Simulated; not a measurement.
# Sn2Li2Pd4F6ZrV, a composed functional: a self-consistent calculation at fixed positions

Program: an electronic-structure code (development build), plane waves with its own PAW datasets. The cell is a stack of two films. It was generated, and needn't be a real material.

## Input

Lengths are in Å, energies in eV and positions fractional. Keys for the starting density, mixing and convergence are left out.

```yaml
crystal:
  lattice:
    - [5.061772, -0.005526, 0.083621]
    - [2.535672, -4.449517, -0.023721]
    - [0.197104, 0.178362, 12.264107]
  atoms:
    - { symbol: Sn, position: [0.226882, 0.256063, 0.146383] }
    - { symbol: Sn, position: [0.554323, 0.584727, 0.37436] }
    - { symbol: Li, position: [0.549962, 0.581977, 0.034317] }
    - { symbol: Li, position: [0.890709, 0.908885, 0.261881] }
    - { symbol: Pd, position: [0.559221, 0.582704, 0.198275] }
    - { symbol: Pd, position: [0.896549, 0.918981, 0.434494] }
    - { symbol: Pd, position: [0.883669, 0.916306, 0.082239] }
    - { symbol: Pd, position: [0.218469, 0.247915, 0.319835] }
    - { symbol: F, position: [0.756334, 0.732008, 0.794247] }
    - { symbol: F, position: [0.264439, 0.721512, 0.785256] }
    - { symbol: F, position: [0.10551, 0.050962, 0.541391] }
    - { symbol: F, position: [0.620054, 0.049915, 0.541096] }
    - { symbol: F, position: [0.251583, 0.209734, 0.785156] }
    - { symbol: F, position: [0.582613, 0.578658, 0.546451] }
    - { symbol: Zr, position: [0.429042, 0.897603, 0.664068] }
    - { symbol: V, position: [0.102895, 0.561205, 0.920328] }
kpoints:
  mp_grid: { grid: [4, 4, 2], shift: [0.0, 0.0, 0.5] }
magnetization:
  spin_polarized: false
scf:
  occupations: { method: fermi_dirac }
  lower_state_search: "off"
hamiltonian:
  pseudopotentials: { kind: paw }
  xc: { exchange: r2scan, correlation: pbe }
basis:
  ecutwfc: 500
```

## Result

- Free energy: -52397.9636 eV per cell, -3274.8727 eV per atom (its zero depends on the PAW datasets)
- Energy extrapolated to zero smearing: -52397.8624 eV per cell
- Valence electrons: 173
- k-points at the start of the run: 16
- Spin: not polarised

Electrons near each atom are the smooth valence density's integral over a sphere (radii in Å: Sn 1.40, Li 1.40, Pd 1.40, F 0.96, Zr 1.40, V 1.40). The spheres may overlap, only waves up to 11 Å⁻¹ are summed, and the values aren't ionic charges.

| Atom | Electrons |
|---|---|
| Sn 1 | 12.58 |
| Sn 2 | 12.52 |
| Li 3 | 3.31 |
| Li 4 | 3.43 |
| Pd 5 | 17.63 |
| Pd 6 | 17.92 |
| Pd 7 | 17.24 |
| Pd 8 | 17.55 |
| F 9 | 6.74 |
| F 10 | 6.76 |
| F 11 | 6.79 |
| F 12 | 6.93 |
| F 13 | 6.78 |
| F 14 | 6.82 |
| Zr 15 | 10.08 |
| V 16 | 11.68 |

Long-wave Fourier components of the smooth valence density, as its integral over the cell times exp(-iG·r), in electrons:

| h k l | d, Å | Re | Im |
|---|---|---|---|
| 0 0 1 | 12.255 | -11.2 | -30.5 |
| 0 0 2 | 6.128 | -6.49 | 0.52 |
| 0 1 0 | 4.445 | 6.52 | 18.4 |
| 1 1 0 | 4.403 | -7.63 | -0.73 |
| 1 0 0 | 4.392 | -1.48 | -7.59 |
| 0 1 -1 | 4.219 | -3.63 | -4.92 |
| 1 0 1 | 4.192 | 21.3 | -7.32 |
| 1 1 1 | 4.162 | -11.1 | 8.00 |
| 0 1 1 | 4.140 | -32.7 | 10.6 |
| 1 1 -1 | 4.125 | -8.55 | 24.1 |
| 0 0 3 | 4.085 | -18.8 | -16.3 |
| 1 0 -1 | 4.080 | 6.84 | -8.48 |
| 0 1 -2 | 3.649 | 19.3 | 23.1 |
| 1 0 2 | 3.644 | 28.6 | 36.9 |

This state isn't known to be the ground state.
